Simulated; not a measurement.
# Li2Pr2O6, r2SCAN: a self-consistent calculation at fixed positions

Program: an electronic-structure code (development build), plane waves with its own PAW datasets. The cell is a known structure type with other elements put in, at an estimated volume. It was generated, and needn't be a real material.

## Input

Lengths are in Å, energies in eV and positions fractional. Keys for the starting density, mixing and convergence are left out.

```yaml
crystal:
  lattice:
    - [2.86536949, 4.96296494, 0.0]
    - [-2.86536949, 4.96296494, 0.0]
    - [-2.86536949, 1.65431799, 5.00095836]
  atoms:
    - { symbol: Li, position: [0.25, 0.5, 0.75] }
    - { symbol: Li, position: [0.75, 0.5, 0.25] }
    - { symbol: Pr, position: [0.0, 0.0, 0.0] }
    - { symbol: Pr, position: [0.5, 0.0, 0.5] }
    - { symbol: O, position: [0.1435, 0.1065, 0.2499] }
    - { symbol: O, position: [0.75, 0.8936, 0.2499] }
    - { symbol: O, position: [0.3564, 0.5001, 0.2499] }
    - { symbol: O, position: [0.8565, 0.8935, 0.7501] }
    - { symbol: O, position: [0.25, 0.1064, 0.7501] }
    - { symbol: O, position: [0.6436, 0.4999, 0.7501] }
kpoints:
  mp_grid: { grid: [4, 4, 4], shift: [0.0, 0.0, 0.0] }
magnetization:
  spin_polarized: true
scf:
  occupations: { method: methfessel_paxton, width: 0.1762 }
hamiltonian:
  pseudopotentials: { kind: paw }
  xc: r2scan
basis:
  ecutwfc: 500
```

## Result

- Free energy: -17727.7198 eV per cell, -1772.7720 eV per atom (its zero depends on the PAW datasets)
- Energy extrapolated to zero smearing: -17727.7198 eV per cell
- Valence electrons: 68
- k-points at the start of the run: 36 (the crystal's symmetry wasn't imposed)
- Spin: collinear, with every site's spin moment under 0.01 μB

Electrons near each atom are the smooth valence density's integral over a sphere (radii in Å: Li 1.40, Pr 1.40, O 0.95). The spheres may overlap, only waves up to 11 Å⁻¹ are summed, and the values aren't ionic charges.

| Atom | Electrons |
|---|---|
| Li 1 | 2.48 |
| Li 2 | 2.48 |
| Pr 3 | 10.78 |
| Pr 4 | 10.78 |
| O 5 | 5.65 |
| O 6 | 5.65 |
| O 7 | 5.65 |
| O 8 | 5.65 |
| O 9 | 5.65 |
| O 10 | 5.65 |

Long-wave Fourier components of the smooth valence density, as its integral over the cell times exp(-iG·r), in electrons:

| h k l | d, Å | Re | Im |
|---|---|---|---|
| 0 0 1 | 5.001 | 0.02 | 0.00 |
| 0 1 0 | 4.139 | 17.5 | 0.00 |
| 1 0 -1 | 4.139 | 17.5 | 0.00 |
| 1 1 1 | 4.139 | 17.5 | 0.00 |
| 1 1 -1 | 2.992 | 9.34 | 0.00 |
| 0 1 2 | 2.992 | 9.34 | 0.00 |
| 1 0 1 | 2.992 | 9.34 | 0.00 |
| 1 -1 -1 | 2.865 | 1.98 | 0.00 |
| 1 2 1 | 2.865 | 1.98 | 0.00 |
| 2 1 0 | 2.865 | 1.98 | 0.00 |
| 0 0 2 | 2.501 | -18.8 | 0.00 |
| 1 2 0 | 2.486 | -17.3 | 0.00 |
| 2 1 -1 | 2.486 | 17.2 | 0.00 |
| 1 -1 -2 | 2.486 | -17.3 | 0.00 |

This state isn't known to be the ground state. An open f shell has many self-consistent states, and a run often ends in a higher one.
